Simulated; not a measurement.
# La4Pd8Si8, PBE: a self-consistent calculation at fixed positions

Program: an electronic-structure code (development build), plane waves with its own PAW datasets. The cell is a slab in vacuum. It was generated, and needn't be a real material.

## Input

Lengths are in Å, energies in eV and positions fractional. Keys for the starting density, mixing and convergence are left out.

```yaml
crystal:
  lattice:
    - [4.242387, 0.0, 0.0]
    - [-1.71487, 5.524506, 0.0]
    - [0.0, 0.0, 28.074512]
  atoms:
    - { symbol: La, position: [0.136644, 0.290443, 0.128897] }
    - { symbol: La, position: [0.28976, 0.612502, 0.275486] }
    - { symbol: La, position: [0.464678, 0.956265, 0.422663] }
    - { symbol: La, position: [0.614142, 0.272978, 0.571949] }
    - { symbol: Pd, position: [0.828776, 0.703536, 0.090609] }
    - { symbol: Pd, position: [0.006752, 0.036796, 0.238027] }
    - { symbol: Pd, position: [0.155707, 0.360329, 0.38552] }
    - { symbol: Pd, position: [0.324686, 0.702275, 0.533803] }
    - { symbol: Pd, position: [0.271968, 0.534049, 0.018233] }
    - { symbol: Pd, position: [0.432557, 0.862022, 0.165006] }
    - { symbol: Pd, position: [0.597621, 0.204617, 0.311339] }
    - { symbol: Pd, position: [0.745602, 0.524294, 0.462669] }
    - { symbol: Si, position: [0.658518, 0.326007, 0.03576] }
    - { symbol: Si, position: [0.839051, 0.666709, 0.184243] }
    - { symbol: Si, position: [0.976057, 0.97978, 0.33219] }
    - { symbol: Si, position: [0.152989, 0.331376, 0.479091] }
    - { symbol: Si, position: [0.462942, 0.907352, 0.073118] }
    - { symbol: Si, position: [0.611081, 0.23334, 0.220465] }
    - { symbol: Si, position: [0.775326, 0.573832, 0.369055] }
    - { symbol: Si, position: [0.915939, 0.901982, 0.51726] }
kpoints:
  mp_grid: { grid: [5, 3, 1], shift: [0.5, 0.0, 0.0] }
magnetization:
  spin_polarized: false
scf:
  occupations: { method: fermi_dirac }
  lower_state_search: "off"
hamiltonian:
  pseudopotentials: { kind: paw }
  xc: pbe
basis:
  ecutwfc: 420
```

## Result

- Free energy: -85882.7192 eV per cell, -4294.1360 eV per atom (its zero depends on the PAW datasets)
- Energy extrapolated to zero smearing: -85882.5061 eV per cell
- Valence electrons: 220
- k-points at the start of the run: 8
- Spin: not polarised

Electrons near each atom are the smooth valence density's integral over a sphere (radii in Å: La 1.40, Pd 1.40, Si 1.40). The spheres may overlap, only waves up to 11 Å⁻¹ are summed, and the values aren't ionic charges.

| Atom | Electrons |
|---|---|
| La 1 | 8.16 |
| La 2 | 8.17 |
| La 3 | 8.16 |
| La 4 | 8.14 |
| Pd 5 | 17.41 |
| Pd 6 | 17.44 |
| Pd 7 | 17.41 |
| Pd 8 | 17.36 |
| Pd 9 | 17.22 |
| Pd 10 | 17.44 |
| Pd 11 | 17.39 |
| Pd 12 | 17.43 |
| Si 13 | 3.24 |
| Si 14 | 3.45 |
| Si 15 | 3.40 |
| Si 16 | 3.45 |
| Si 17 | 3.42 |
| Si 18 | 3.48 |
| Si 19 | 3.45 |
| Si 20 | 3.35 |

Long-wave Fourier components of the smooth valence density, as the integral over the cell of the density times exp(-iG·r), in electrons:

| h k l | d, Å | Re | Im |
|---|---|---|---|
| 0 0 1 | 28.075 | -28.1 | -109 |
| 0 0 2 | 14.037 | 26.9 | -15.8 |
| 0 0 3 | 9.358 | -17.1 | -16.5 |
| 0 0 4 | 7.019 | 13.6 | -20.5 |
| 0 0 5 | 5.615 | -3.33 | -0.63 |
| 0 1 0 | 5.524 | -20.5 | 8.58 |
| 0 1 1 | 5.421 | 1.25 | 6.31 |
| 0 1 -1 | 5.421 | 11.7 | 28.7 |
| 0 1 2 | 5.141 | -13.4 | 13.0 |
| 0 1 -2 | 5.141 | -83.8 | 32.3 |
| 0 1 3 | 4.757 | -4.97 | -4.54 |
| 0 1 -3 | 4.757 | -22.8 | -63.6 |
| 0 0 6 | 4.679 | -0.67 | -11.2 |
| 0 1 4 | 4.341 | -9.65 | 22.0 |

This state isn't known to be the ground state.
